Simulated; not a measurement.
# KScO2, a composed functional: a self-consistent calculation at fixed positions

Program: an electronic-structure code (development build), plane waves with its own PAW datasets. The cell is a known structure type with other elements put in, then strained and with its atoms displaced. It was generated, and needn't be a real material.

## Input

Lengths are in Å, energies in eV and positions fractional. Keys for the starting density, mixing and convergence are left out.

```yaml
crystal:
  lattice:
    - [3.497042, -0.020902, -0.015631]
    - [-1.766622, 2.946411, 0.016499]
    - [-0.014708, -1.940126, 6.039665]
  atoms:
    - { symbol: K, position: [0.491413, 0.997452, 0.532699] }
    - { symbol: Sc, position: [0.995599, 0.0161, 0.996088] }
    - { symbol: O, position: [0.257086, 0.496429, 0.776335] }
    - { symbol: O, position: [0.737796, 0.449151, 0.219022] }
kpoints:
  mp_grid: { grid: [4, 4, 2], shift: [0, 0, 0] }
magnetization:
  spin_polarized: false
scf:
  occupations: { method: gaussian, width: 0.0847 }
hamiltonian:
  pseudopotentials: { kind: paw }
  xc:
    exchange: pbe
    correlation: pbe
    exx: { coeff: 0.424, omega: 0.283 }
basis:
  ecutwfc: 420
```

## Result

The hybrid ran on the mesh above. Its free energy and density were then corrected to a 6×6×3 mesh, by adding the change that a PBE run showed between the two meshes.

- Free energy: -4814.1458 eV per cell, -1203.5364 eV per atom (its zero depends on the PAW datasets)
- Valence electrons: 32
- k-points at the start of the run: 20
- Spin: not polarised

Electrons near each atom are the smooth valence density's integral over a sphere (radii in Å: K 1.40, Sc 1.40, O 0.95). The spheres may overlap, only waves up to 11 Å⁻¹ are summed, and the values aren't ionic charges.

| Atom | Electrons |
|---|---|
| K 1 | 7.99 |
| Sc 2 | 9.18 |
| O 3 | 5.67 |
| O 4 | 5.61 |

Long-wave Fourier components of the smooth valence density, as the integral over the cell of the density times exp(-iG·r), in electrons:

| h k l | d, Å | Re | Im |
|---|---|---|---|
| 0 0 1 | 6.045 | 3.73 | 1.75 |
| 0 0 2 | 3.023 | 2.23 | -1.98 |
| 1 -1 0 | 2.985 | 0.17 | 0.75 |
| 1 0 0 | 2.946 | 0.46 | -0.13 |
| 0 1 -1 | 2.895 | 0.79 | -1.86 |
| 1 -1 1 | 2.857 | 1.83 | 1.35 |
| 1 0 -1 | 2.842 | 1.74 | 1.24 |
| 0 1 0 | 2.798 | 2.00 | -2.00 |
| 1 -1 -1 | 2.526 | 17.0 | 0.25 |
| 1 0 1 | 2.490 | 17.0 | -0.12 |
| 0 1 -2 | 2.458 | 16.4 | 2.01 |
| 1 0 -2 | 2.312 | -0.72 | -1.73 |
| 1 -1 2 | 2.309 | -0.73 | 2.46 |
| 0 1 1 | 2.288 | -1.16 | -0.14 |

This state isn't known to be the ground state.
